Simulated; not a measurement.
# NZnLi, PBE: a self-consistent calculation at fixed positions

Program: an electronic-structure code (development build), plane waves with its own PAW datasets. The cell is strained, with displaced atoms. It was generated, and needn't be a real material.

## Input

Lengths are in Å, energies in eV and positions fractional. Keys for the starting density, mixing and convergence are left out.

```yaml
crystal:
  lattice:
    - [0.071101, 2.404556, 2.370881]
    - [2.526852, -0.010219, 2.452202]
    - [2.571616, 2.530639, -0.054982]
  atoms:
    - { symbol: "N", position: [0.026513, 0.995287, 0.011307] }
    - { symbol: Zn, position: [0.737776, 0.771285, 0.745568] }
    - { symbol: Li, position: [0.282028, 0.267213, 0.181875] }
kpoints:
  mp_grid: { grid: [7, 6, 6], shift: [0.0, 0.5, 0.0] }
magnetization:
  spin_polarized: false
scf:
  occupations: { method: fermi_dirac }
  lower_state_search: "off"
hamiltonian:
  pseudopotentials: { kind: paw }
  xc: pbe
basis:
  ecutwfc: 420
```

## Result

- Free energy: -3908.3287 eV per cell, -1302.7762 eV per atom (its zero depends on the PAW datasets)
- Energy extrapolated to zero smearing: -3908.3287 eV per cell
- Valence electrons: 20
- k-points at the start of the run: 126
- Spin: not polarised

Electrons near each atom are the smooth valence density's integral over a sphere (radii in Å: N 1.02, Zn 1.40, Li 1.40). The spheres may overlap, only waves up to 11 Å⁻¹ are summed, and the values aren't ionic charges.

| Atom | Electrons |
|---|---|
| N 1 | 4.83 |
| Zn 2 | 11.66 |
| Li 3 | 3.70 |

Long-wave Fourier components of the smooth valence density, as the integral over the cell of the density times exp(-iG·r), in electrons:

| h k l | d, Å | Re | Im |
|---|---|---|---|
| 0 0 1 | 2.944 | 4.01 | 6.38 |
| 0 1 0 | 2.876 | 4.26 | 6.42 |
| 1 1 1 | 2.856 | 2.80 | -7.06 |
| 1 0 0 | 2.750 | 2.19 | 5.71 |
| 0 1 1 | 2.511 | -6.27 | 0.13 |
| 1 0 1 | 2.468 | -6.36 | -1.83 |
| 1 1 0 | 2.436 | -6.27 | 0.56 |
| 1 1 2 | 1.803 | 8.61 | 0.28 |
| 0 1 -1 | 1.784 | 8.50 | -1.49 |
| 1 2 1 | 1.760 | 8.50 | -1.19 |
| 1 0 -1 | 1.738 | 8.24 | -0.67 |
| 1 -1 0 | 1.720 | 8.23 | 0.78 |
| 2 1 1 | 1.687 | 8.08 | -0.34 |
| 1 0 2 | 1.530 | 0.89 | -4.27 |

This state isn't known to be the ground state.
